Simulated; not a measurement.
# Br6NaTl2Rh, r2SCANh: a self-consistent calculation at fixed positions

Program: an electronic-structure code (development build), plane waves with its own PAW datasets. The cell is a known structure type with other elements put in, then strained and with its atoms displaced. It was generated, and needn't be a real material.

## Input

Lengths are in Å, energies in eV and positions fractional. Keys for the starting density, mixing and convergence are left out.

```yaml
crystal:
  lattice:
    - [-0.046164, 5.118076, 5.253323]
    - [5.141155, -0.119481, 5.32664]
    - [4.987844, 5.038082, 0.033831]
  atoms:
    - { symbol: Br, position: [0.746689, 0.248587, 0.248102] }
    - { symbol: Br, position: [0.219182, 0.781709, 0.240564] }
    - { symbol: Br, position: [0.238384, 0.747932, 0.772049] }
    - { symbol: Br, position: [0.766313, 0.240245, 0.772812] }
    - { symbol: Br, position: [0.260605, 0.225814, 0.75987] }
    - { symbol: Br, position: [0.754155, 0.762986, 0.230026] }
    - { symbol: Na, position: [0.48192, 0.514788, 0.505713] }
    - { symbol: Tl, position: [0.216714, 0.281572, 0.260521] }
    - { symbol: Tl, position: [0.743302, 0.725771, 0.742427] }
    - { symbol: Rh, position: [0.985771, 0.022365, 0.973636] }
kpoints:
  mp_grid: { grid: [2, 2, 2], shift: [0, 0, 0] }
magnetization:
  spin_polarized: false
scf:
  occupations: { method: gaussian, width: 0.0313 }
hamiltonian:
  pseudopotentials: { kind: paw }
  xc: r2scanh
basis:
  ecutwfc: 500
```

## Result

The hybrid ran on the mesh above. Its free energy and density were then corrected to a 3×3×3 mesh, by adding the change that an r2SCAN run showed between the two meshes.

- Free energy: -47582.4354 eV per cell, -4758.2435 eV per atom (its zero depends on the PAW datasets)
- Valence electrons: 94
- k-points at the start of the run: 8
- Spin: not polarised

Electrons near each atom are the smooth valence density's integral over a sphere (radii in Å: Br 1.40, Na 1.40, Tl 1.40, Rh 1.40). The spheres may overlap, only waves up to 11 Å⁻¹ are summed, and the values aren't ionic charges.

| Atom | Electrons |
|---|---|
| Br 1 | 6.13 |
| Br 2 | 6.14 |
| Br 3 | 6.18 |
| Br 4 | 6.42 |
| Br 5 | 6.12 |
| Br 6 | 6.10 |
| Na 7 | 8.45 |
| Tl 8 | 11.09 |
| Tl 9 | 11.09 |
| Rh 10 | 16.39 |

Long-wave Fourier components of the smooth valence density, as its integral over the cell times exp(-iG·r), in electrons:

| h k l | d, Å | Re | Im |
|---|---|---|---|
| 0 1 0 | 6.098 | 5.76 | -1.24 |
| 1 0 0 | 5.985 | 10.3 | 0.69 |
| 1 1 1 | 5.909 | 11.7 | 1.93 |
| 0 0 1 | 5.857 | 8.35 | 2.57 |
| 1 1 0 | 5.272 | 12.5 | -2.17 |
| 1 0 1 | 5.135 | 12.0 | 1.52 |
| 0 1 1 | 5.084 | 12.5 | 0.08 |
| 1 2 1 | 3.698 | 27.1 | -1.51 |
| 0 1 -1 | 3.691 | 27.6 | -3.60 |
| 1 -1 0 | 3.685 | 27.0 | 4.89 |
| 2 1 1 | 3.666 | 27.5 | 7.44 |
| 1 0 -1 | 3.623 | 27.5 | 2.72 |
| 1 1 2 | 3.545 | 26.9 | 5.97 |
| 1 2 0 | 3.197 | 7.21 | -1.44 |

This state isn't known to be the ground state.
